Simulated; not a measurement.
# Co2VGa, PBE: a self-consistent calculation at fixed positions

Program: an electronic-structure code (development build), plane waves with its own PAW datasets. The cell is a known structure type with other elements put in, at an estimated volume, with no exact symmetry. It was generated, and needn't be a real material.

## Input

Lengths are in Å, energies in eV and positions fractional. Keys for the starting density, mixing and convergence are left out.

```yaml
crystal:
  lattice:
    - [0.013686, 2.917003, 2.828365]
    - [2.847271, 0.001928, 2.840124]
    - [2.88208, 2.96357, -0.032881]
  atoms:
    - { symbol: Co, position: [0.250413, 0.268614, 0.250898], spin: 2.44, spin_axis: [0.0, 0.0, 1.0] }
    - { symbol: Co, position: [0.740863, 0.74499, 0.717718], spin: 2.44, spin_axis: [0.9717, 0.0, 0.23623] }
    - { symbol: V, position: [0.449502, 0.467285, 0.55516] }
    - { symbol: Ga, position: [0.987966, 0.947089, 0.989006] }
kpoints:
  mp_grid: { grid: [5, 5, 5], shift: [0.5, 0.0, 0.0] }
magnetization:
  noncollinear: true
  spin_orbit: false
scf:
  occupations: { method: fermi_dirac }
hamiltonian:
  pseudopotentials: { kind: paw }
  xc: pbe
basis:
  ecutwfc: 420
```

## Result

The moments were held by a constraint that the input above leaves out: spin_locking {"lock_directions": true}.

- Free energy: -16948.3866 eV per cell, -4237.0966 eV per atom (its zero depends on the PAW datasets)
- Energy extrapolated to zero smearing: -16948.3132 eV per cell
- Valence electrons: 60
- k-points at the start of the run: 63
- Spin: spinor wavefunctions
- Total spin moment of the cell: about (0.5, 0.0, 0.8) μB

Electrons near each atom are the smooth valence density's integral over a sphere (radii in Å: Co 1.39, V 1.40, Ga 1.40). The spheres may overlap, only waves up to 11 Å⁻¹ are summed, and the values aren't ionic charges. The spin moments are the program's own, under a smooth weight round each atom that overlaps its neighbours', so an atom can show some of a neighbour's spin and they needn't add up to the total.

| Atom | Electrons | Spin moment (x, y, z), μB |
|---|---|---|
| Co 1 | 17.10 | 0.00, 0.00, 0.53 |
| Co 2 | 17.08 | 0.39, 0.00, 0.10 |
| V 3 | 12.54 | 0.05, 0.00, 0.15 |
| Ga 4 | 12.65 | 0.00, 0.00, 0.01 |

Long-wave Fourier components of the smooth valence density, as the integral over the cell of the density times exp(-iG·r), in electrons:

| h k l | d, Å | Re | Im |
|---|---|---|---|
| 0 0 1 | 3.371 | -1.61 | 3.49 |
| 1 1 1 | 3.320 | 5.23 | 3.31 |
| 0 1 0 | 3.318 | -1.66 | 1.39 |
| 1 0 0 | 3.300 | 0.30 | -2.10 |
| 1 0 1 | 2.939 | -7.47 | -2.08 |
| 0 1 1 | 2.857 | -8.11 | 0.98 |
| 1 1 0 | 2.850 | -9.41 | 7.97 |
| 1 1 2 | 2.066 | 30.2 | 6.06 |
| 0 1 -1 | 2.062 | 31.2 | 2.15 |
| 1 -1 0 | 2.032 | 31.8 | 0.22 |
| 2 1 1 | 2.031 | 29.6 | 8.45 |
| 1 0 -1 | 2.025 | 30.7 | 2.20 |
| 1 2 1 | 2.011 | 28.4 | 7.86 |
| 1 0 2 | 1.780 | 5.54 | 4.02 |
